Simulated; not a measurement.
# CeP2O6H2, PBE: a self-consistent calculation at fixed positions

Program: an electronic-structure code (development build), plane waves with its own PAW datasets. The cell is strained, with displaced atoms. It was generated, and needn't be a real material.

## Input

Lengths are in Å, energies in eV and positions fractional. Keys for the starting density, mixing and convergence are left out.

```yaml
crystal:
  lattice:
    - [2.906366, 4.714012, -0.002153]
    - [-2.821806, 4.665191, 0.108217]
    - [-0.108894, 0.060418, 5.334914]
  atoms:
    - { symbol: Ce, position: [0.007654, 0.99733, 0.500293] }
    - { symbol: P, position: [0.664986, 0.665604, 0.19757] }
    - { symbol: P, position: [0.331612, 0.332977, 0.803297] }
    - { symbol: O, position: [0.828644, 0.805375, 0.261049] }
    - { symbol: O, position: [0.362561, 0.818664, 0.28507] }
    - { symbol: O, position: [0.811987, 0.380585, 0.275935] }
    - { symbol: O, position: [0.619167, 0.194072, 0.725909] }
    - { symbol: O, position: [0.192349, 0.186696, 0.73085] }
    - { symbol: O, position: [0.194868, 0.618002, 0.721205] }
    - { symbol: H, position: [0.677405, 0.661672, 0.929712] }
    - { symbol: H, position: [0.333245, 0.33163, 0.072647] }
kpoints:
  mp_grid: { grid: [4, 4, 4], shift: [0.0, 0.0, 0.5] }
magnetization:
  spin_polarized: false
scf:
  occupations: { method: fermi_dirac }
  lower_state_search: "off"
hamiltonian:
  pseudopotentials: { kind: paw }
  xc: pbe
basis:
  ecutwfc: 420
```

## Result

- Free energy: -11529.5427 eV per cell, -1048.1402 eV per atom (its zero depends on the PAW datasets)
- Energy extrapolated to zero smearing: -11529.5426 eV per cell
- Valence electrons: 60
- k-points at the start of the run: 32
- Spin: not polarised

Electrons near each atom are the smooth valence density's integral over a sphere (radii in Å: Ce 1.40, P 1.39, O 0.95, H 0.66). The spheres may overlap, only waves up to 11 Å⁻¹ are summed, and the values aren't ionic charges.

| Atom | Electrons |
|---|---|
| Ce 1 | 9.61 |
| P 2 | 9.42 |
| P 3 | 10.33 |
| O 4 | 5.99 |
| O 5 | 5.88 |
| O 6 | 6.05 |
| O 7 | 5.95 |
| O 8 | 6.09 |
| O 9 | 6.06 |
| H 10 | 0.76 |
| H 11 | 0.76 |

Long-wave Fourier components of the smooth valence density, as its integral over the cell times exp(-iG·r), in electrons:

| h k l | d, Å | Re | Im |
|---|---|---|---|
| 0 0 1 | 5.331 | -9.51 | 0.06 |
| 1 0 0 | 4.926 | 4.88 | -1.21 |
| 0 1 0 | 4.846 | 3.99 | -0.06 |
| 1 1 0 | 4.688 | 4.62 | 0.12 |
| 0 1 1 | 3.671 | 7.49 | -0.34 |
| 1 0 -1 | 3.659 | -21.4 | 2.20 |
| 1 0 1 | 3.578 | 7.09 | -0.27 |
| 1 1 1 | 3.562 | -21.8 | 0.29 |
| 0 1 -1 | 3.507 | -21.2 | -0.14 |
| 1 1 -1 | 3.481 | 5.81 | 0.84 |
| 1 -1 0 | 2.862 | 0.95 | -1.75 |
| 2 1 0 | 2.764 | 0.28 | -0.38 |
| 1 2 0 | 2.722 | 0.50 | 0.06 |
| 0 0 2 | 2.665 | -20.9 | -0.05 |

This state isn't known to be the ground state.
